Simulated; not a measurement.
# Se2Gd, BLYP: a self-consistent calculation at fixed positions

Program: an electronic-structure code (development build), plane waves with its own PAW datasets. The cell is a known structure type with other elements put in, then strained and with its atoms displaced. It was generated, and needn't be a real material.

## Input

Lengths are in Å, energies in eV and positions fractional. Keys for the starting density, mixing and convergence are left out.

```yaml
crystal:
  lattice:
    - [0.117659, 3.511379, 3.553638]
    - [3.365738, 0.177953, 3.493345]
    - [3.473105, 3.558452, 0.070586]
  atoms:
    - { symbol: Se, position: [0.251411, 0.265484, 0.248613] }
    - { symbol: Se, position: [0.757246, 0.758271, 0.741917] }
    - { symbol: Gd, position: [0.993045, 0.986022, 0.01428] }
kpoints:
  mp_grid: { grid: [5, 5, 5], shift: [0.0, 0.0, 0.0] }
magnetization:
  spin_polarized: false
scf:
  occupations: { method: fermi_dirac }
  lower_state_search: "off"
hamiltonian:
  pseudopotentials: { kind: paw }
  xc: blyp
basis:
  ecutwfc: 420
```

## Result

- Free energy: -20311.1185 eV per cell, -6770.3728 eV per atom (its zero depends on the PAW datasets)
- Energy extrapolated to zero smearing: -20310.8671 eV per cell
- Valence electrons: 50
- k-points at the start of the run: 63
- Spin: not polarised

Electrons near each atom are the smooth valence density's integral over a sphere (radii in Å: Se 1.40, Gd 1.40). The spheres may overlap, only waves up to 11 Å⁻¹ are summed, and the values aren't ionic charges.

| Atom | Electrons |
|---|---|
| Se 1 | 15.02 |
| Se 2 | 15.00 |
| Gd 3 | 15.81 |

Long-wave Fourier components of the smooth valence density, as its integral over the cell times exp(-iG·r), in electrons:

| h k l | d, Å | Re | Im |
|---|---|---|---|
| 1 1 1 | 4.101 | 13.7 | 0.51 |
| 0 0 1 | 3.994 | 12.2 | -1.18 |
| 1 0 0 | 3.914 | 13.1 | 0.55 |
| 0 1 0 | 3.826 | 11.9 | 1.15 |
| 1 1 0 | 3.486 | -12.1 | 4.01 |
| 1 0 1 | 3.438 | -12.1 | -0.60 |
| 0 1 1 | 3.355 | -11.9 | 1.03 |
| 2 1 1 | 2.495 | 27.8 | -1.13 |
| 1 1 2 | 2.485 | 27.8 | -1.23 |
| 1 2 1 | 2.419 | 26.8 | -1.62 |
| 1 0 -1 | 2.416 | 26.9 | 0.08 |
| 0 1 -1 | 2.403 | 26.6 | -0.43 |
| 1 -1 0 | 2.326 | 26.0 | 0.50 |
| 2 1 2 | 2.133 | 6.76 | -0.04 |

This state isn't known to be the ground state.
